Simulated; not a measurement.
# Pd2Rh2Se10Pb2, r2SCAN: a self-consistent calculation at fixed positions

Program: an electronic-structure code (development build), plane waves with its own PAW datasets. The cell is a known structure type with other elements put in, then strained and with its atoms displaced. It was generated, and needn't be a real material.

## Input

Lengths are in Å, energies in eV and positions fractional. Keys for the starting density, mixing and convergence are left out.

```yaml
crystal:
  lattice:
    - [6.065714, 0.065218, -0.251486]
    - [0.075794, 6.852185, -0.102433]
    - [-2.20884, -0.143812, 8.311785]
  atoms:
    - { symbol: Pd, position: [0.497601, 0.004046, 0.499592] }
    - { symbol: Pd, position: [0.489275, 0.501819, 0.504015] }
    - { symbol: Rh, position: [0.111021, 0.260549, 0.60787] }
    - { symbol: Rh, position: [0.892103, 0.739044, 0.386591] }
    - { symbol: Se, position: [0.726362, 0.250211, 0.636688] }
    - { symbol: Se, position: [0.270786, 0.74534, 0.358887] }
    - { symbol: Se, position: [0.697425, 0.244965, 0.89665] }
    - { symbol: Se, position: [0.294489, 0.742059, 0.105812] }
    - { symbol: Se, position: [0.041673, 0.748622, 0.65523] }
    - { symbol: Se, position: [0.954396, 0.261427, 0.334375] }
    - { symbol: Se, position: [0.314129, 0.97772, 0.71454] }
    - { symbol: Se, position: [0.683925, 0.485047, 0.291371] }
    - { symbol: Se, position: [0.686716, 0.012612, 0.288812] }
    - { symbol: Se, position: [0.312133, 0.513681, 0.710201] }
    - { symbol: Pb, position: [0.264962, 0.24677, 0.048255] }
    - { symbol: Pb, position: [0.750937, 0.745598, 0.946251] }
kpoints:
  mp_grid: { grid: [3, 3, 3], shift: [0.5, 0.5, 0.0] }
magnetization:
  spin_polarized: false
scf:
  occupations: { method: fermi_dirac }
  lower_state_search: "off"
hamiltonian:
  pseudopotentials: { kind: paw }
  xc: r2scan
basis:
  ecutwfc: 500
```

## Result

- Free energy: -105422.5140 eV per cell, -6588.9071 eV per atom (its zero depends on the PAW datasets)
- Energy extrapolated to zero smearing: -105422.3955 eV per cell
- Valence electrons: 258
- k-points at the start of the run: 14
- Spin: not polarised

Electrons near each atom are the smooth valence density's integral over a sphere (radii in Å: Pd 1.40, Rh 1.40, Se 1.40, Pb 1.40). The spheres may overlap, only waves up to 11 Å⁻¹ are summed, and the values aren't ionic charges.

| Atom | Electrons |
|---|---|
| Pd 1 | 17.70 |
| Pd 2 | 17.78 |
| Rh 3 | 16.88 |
| Rh 4 | 17.00 |
| Se 5 | 15.54 |
| Se 6 | 15.63 |
| Se 7 | 15.07 |
| Se 8 | 15.14 |
| Se 9 | 15.60 |
| Se 10 | 15.52 |
| Se 11 | 15.42 |
| Se 12 | 15.69 |
| Se 13 | 15.41 |
| Se 14 | 15.72 |
| Pb 15 | 11.78 |
| Pb 16 | 11.77 |

Long-wave Fourier components of the smooth valence density, as its integral over the cell times exp(-iG·r), in electrons:

| h k l | d, Å | Re | Im |
|---|---|---|---|
| 0 0 1 | 8.211 | -60.3 | -0.49 |
| 0 1 0 | 6.849 | -4.13 | 0.54 |
| 1 0 0 | 5.797 | -17.1 | -1.50 |
| 1 0 -1 | 5.578 | -24.2 | 2.12 |
| 0 1 -1 | 5.335 | -18.5 | -1.47 |
| 0 1 1 | 5.187 | 23.7 | 0.80 |
| 1 1 0 | 4.453 | 23.3 | 3.79 |
| 1 -1 0 | 4.397 | -27.9 | -0.43 |
| 1 1 -1 | 4.394 | 7.56 | -0.30 |
| 1 -1 -1 | 4.259 | -3.97 | -2.25 |
| 1 0 1 | 4.187 | 21.7 | -0.19 |
| 0 0 2 | 4.105 | -5.41 | -0.19 |
| 1 0 -2 | 3.947 | 34.7 | -1.20 |
| 1 -1 1 | 3.581 | 19.0 | -0.04 |

This state isn't known to be the ground state.
